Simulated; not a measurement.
# S2MnSc, r2SCAN50: a self-consistent calculation at fixed positions

Program: an electronic-structure code (development build), plane waves with its own PAW datasets. The cell is a known structure type with other elements put in, at an estimated volume. It was generated, and needn't be a real material.

## Input

Lengths are in Å, energies in eV and positions fractional. Keys for the starting density, mixing and convergence are left out.

```yaml
crystal:
  lattice:
    - [1.899927, 3.290767, 0.0]
    - [-1.899927, 3.290767, 0.0]
    - [0.0, 0.0, 6.20671]
  atoms:
    - { symbol: S, position: [0.3333, 0.3334, 0.776], spin: 0.0 }
    - { symbol: S, position: [0.6667, 0.6666, 0.2542], spin: 0.0 }
    - { symbol: Mn, position: [0.3333, 0.3334, 0.4126], spin: 4.5 }
    - { symbol: Sc, position: [0.0, 0.0, 0.0], spin: 0.0 }
kpoints:
  mp_grid: { grid: [6, 6, 3], shift: [0, 0, 0] }
magnetization:
  spin_polarized: true
scf:
  occupations: { method: gaussian, width: 0.1846 }
hamiltonian:
  pseudopotentials: { kind: paw }
  xc: r2scan50
basis:
  ecutwfc: 500
```

## Result

- Free energy: -7858.4188 eV per cell, -1964.6047 eV per atom (its zero depends on the PAW datasets)
- Energy extrapolated to zero smearing: -7858.4188 eV per cell
- Valence electrons: 38
- k-points at the start of the run: 34
- Spin: collinear
- Total spin moment of the cell: about 4.0 μB

Electrons near each atom are the smooth valence density's integral over a sphere (radii in Å: S 1.32, Mn 1.40, Sc 1.40). The spheres may overlap, only waves up to 11 Å⁻¹ are summed, and the values aren't ionic charges. The spin moments are the program's own, from other spheres that don't overlap.

| Atom | Electrons | Spin moment, μB |
|---|---|---|
| S 1 | 5.57 | 0.01 |
| S 2 | 5.64 | 0.04 |
| Mn 3 | 14.24 | 4.23 |
| Sc 4 | 9.50 | -0.45 |

Long-wave Fourier components of the smooth valence density, as its integral over the cell times exp(-iG·r), in electrons:

| h k l | d, Å | Re | Im |
|---|---|---|---|
| 0 0 1 | 6.207 | -1.45 | -6.94 |
| 0 1 0 | 3.291 | -1.82 | -9.43 |
| 1 0 0 | 3.291 | -1.81 | -9.43 |
| 1 1 0 | 3.291 | -1.88 | 9.41 |
| 0 0 2 | 3.103 | 5.64 | 10.4 |
| 0 1 1 | 2.907 | 10.0 | 9.70 |
| 0 1 -1 | 2.907 | 10.6 | 4.38 |
| 1 0 1 | 2.907 | 10.0 | 9.70 |
| 1 0 -1 | 2.907 | 10.5 | 4.39 |
| 1 1 1 | 2.907 | 10.4 | -4.40 |
| 1 1 -1 | 2.907 | 10.0 | -9.73 |
| 0 1 2 | 2.258 | 10.9 | -7.47 |
| 0 1 -2 | 2.258 | -2.67 | 0.62 |
| 1 0 2 | 2.258 | 10.9 | -7.47 |

This state isn't known to be the ground state.
